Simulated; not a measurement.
# Bi3S3As, a composed functional: a self-consistent calculation at fixed positions

Program: an electronic-structure code (development build), plane waves with its own PAW datasets. The cell is a known structure type with other elements put in, at an estimated volume. It was generated, and needn't be a real material.

## Input

Lengths are in Å, energies in eV and positions fractional. Keys for the starting density, mixing and convergence are left out.

```yaml
crystal:
  lattice:
    - [4.83315, 2.790417, 2.315867]
    - [-4.83315, 2.790417, 2.315867]
    - [0.0, -5.580844, 2.315867]
  atoms:
    - { symbol: Bi, position: [0.2052, 0.2052, 0.5896] }
    - { symbol: Bi, position: [0.5896, 0.2052, 0.2052] }
    - { symbol: Bi, position: [0.2052, 0.5896, 0.2052] }
    - { symbol: S, position: [0.6532, 0.6532, 0.0376] }
    - { symbol: S, position: [0.0376, 0.6532, 0.6532] }
    - { symbol: S, position: [0.6532, 0.0376, 0.6532] }
    - { symbol: As, position: [0.745, 0.745, 0.745] }
kpoints:
  mp_grid: { grid: [4, 4, 4], shift: [0.5, 0.5, 0.5] }
magnetization:
  spin_polarized: false
scf:
  occupations: { method: fermi_dirac }
  lower_state_search: "off"
hamiltonian:
  pseudopotentials: { kind: paw }
  xc: { exchange: r2scan, correlation: pbe }
basis:
  ecutwfc: 500
```

## Result

- Free energy: -44805.9901 eV per cell, -6400.8557 eV per atom (its zero depends on the PAW datasets)
- Energy extrapolated to zero smearing: -44805.8938 eV per cell
- Valence electrons: 78
- k-points at the start of the run: 10
- Spin: not polarised

Electrons near each atom are the smooth valence density's integral over a sphere (radii in Å: Bi 1.40, S 1.32, As 1.40). The spheres may overlap, only waves up to 11 Å⁻¹ are summed, and the values aren't ionic charges.

| Atom | Electrons |
|---|---|
| Bi 1 | 12.56 |
| Bi 2 | 12.56 |
| Bi 3 | 12.56 |
| S 4 | 5.35 |
| S 5 | 5.35 |
| S 6 | 5.35 |
| As 7 | 14.49 |

Long-wave Fourier components of the smooth valence density, as its integral over the cell times exp(-iG·r), in electrons:

| h k l | d, Å | Re | Im |
|---|---|---|---|
| 1 0 0 | 5.346 | -4.62 | 2.95 |
| 0 0 1 | 5.346 | -4.62 | 2.95 |
| 0 1 0 | 5.346 | -4.62 | 2.95 |
| 1 -1 0 | 4.833 | 4.78 | 0.00 |
| 0 1 -1 | 4.833 | 4.78 | 0.00 |
| 1 0 -1 | 4.833 | 4.78 | 0.00 |
| 1 -1 1 | 3.585 | -5.86 | 24.3 |
| 1 -1 -1 | 3.585 | -5.86 | -24.3 |
| 1 1 -1 | 3.585 | -5.86 | 24.3 |
| 1 0 1 | 3.208 | -15.9 | 13.5 |
| 1 1 0 | 3.208 | -15.9 | 13.5 |
| 0 1 1 | 3.208 | -15.9 | 13.5 |
| 1 -2 0 | 2.880 | 8.39 | -8.84 |
| 2 -1 0 | 2.880 | 8.39 | 8.84 |

This state isn't known to be the ground state.
